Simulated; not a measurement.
# B2Sn5Rh6, a composed functional: a self-consistent calculation at fixed positions

Program: an electronic-structure code (development build), plane waves with its own PAW datasets. The cell is strained, with displaced atoms. It was generated, and needn't be a real material.

## Input

Lengths are in Å, energies in eV and positions fractional. Keys for the starting density, mixing and convergence are left out.

```yaml
crystal:
  lattice:
    - [3.227082, 5.732644, -0.099689]
    - [-3.300628, 5.775106, -0.201138]
    - [0.086346, -0.147827, 5.543429]
  atoms:
    - { symbol: B, position: [0.977477, 0.023496, 0.475577] }
    - { symbol: Sn, position: [0.99979, 0.595841, 0.001406] }
    - { symbol: Sn, position: [0.601808, 0.402597, 0.020426] }
    - { symbol: Sn, position: [0.411042, 0.997667, 0.992541] }
    - { symbol: B, position: [0.914202, 0.071551, 0.011042] }
    - { symbol: Sn, position: [0.315459, 0.351065, 0.508751] }
    - { symbol: Sn, position: [0.636233, 0.68615, 0.479358] }
    - { symbol: Rh, position: [0.277038, 0.729685, 0.251656] }
    - { symbol: Rh, position: [0.74557, 0.028167, 0.756326] }
    - { symbol: Rh, position: [0.987606, 0.249012, 0.248358] }
    - { symbol: Rh, position: [0.252936, 0.752021, 0.738893] }
    - { symbol: Rh, position: [0.761527, 0.983181, 0.296851] }
    - { symbol: Rh, position: [0.008243, 0.260176, 0.698665] }
kpoints:
  mp_grid: { grid: [3, 3, 3], shift: [0.5, 0.5, 0.0] }
magnetization:
  spin_polarized: false
scf:
  occupations: { method: fermi_dirac, width: 0.045 }
  lower_state_search: "off"
hamiltonian:
  pseudopotentials: { kind: paw }
  xc:
    exchange: { pbe: { weight: 1.0, kappa: 1.084, mu: 0.2732 } }
    correlation: { pbe: { weight: 1.0, beta: 0.0616 } }
basis:
  ecutwfc: 420
```

## Result

- Free energy: -69397.6097 eV per cell, -5338.2777 eV per atom (its zero depends on the PAW datasets)
- Energy extrapolated to zero smearing: -69397.5908 eV per cell
- Valence electrons: 178
- k-points at the start of the run: 14
- Spin: not polarised

Electrons near each atom are the smooth valence density's integral over a sphere (radii in Å: B 1.15, Sn 1.40, Rh 1.40). The spheres may overlap, only waves up to 11 Å⁻¹ are summed, and the values aren't ionic charges.

| Atom | Electrons |
|---|---|
| B 1 | 3.61 |
| Sn 2 | 12.34 |
| Sn 3 | 12.69 |
| Sn 4 | 12.35 |
| B 5 | 3.57 |
| Sn 6 | 12.30 |
| Sn 7 | 12.35 |
| Rh 8 | 16.59 |
| Rh 9 | 16.82 |
| Rh 10 | 16.89 |
| Rh 11 | 16.41 |
| Rh 12 | 16.84 |
| Rh 13 | 16.59 |

Long-wave Fourier components of the smooth valence density, as its integral over the cell times exp(-iG·r), in electrons:

| h k l | d, Å | Re | Im |
|---|---|---|---|
| 1 1 0 | 5.747 | 17.0 | -1.37 |
| 0 1 0 | 5.703 | 12.2 | -1.05 |
| 1 0 0 | 5.646 | 11.9 | 0.96 |
| 0 0 1 | 5.536 | 2.11 | -2.58 |
| 1 1 -1 | 4.096 | 4.99 | 3.15 |
| 0 1 -1 | 4.081 | -3.41 | -1.83 |
| 1 0 1 | 3.954 | 3.43 | 1.85 |
| 1 0 -1 | 3.951 | -4.22 | 0.19 |
| 1 1 1 | 3.886 | -0.27 | -0.79 |
| 0 1 1 | 3.871 | 3.98 | 3.58 |
| 1 2 0 | 3.321 | -12.3 | 26.4 |
| 2 1 0 | 3.287 | -16.6 | -21.0 |
| 1 -1 0 | 3.263 | -16.5 | 37.5 |
| 1 2 -1 | 2.928 | -19.3 | -25.7 |

This state isn't known to be the ground state.
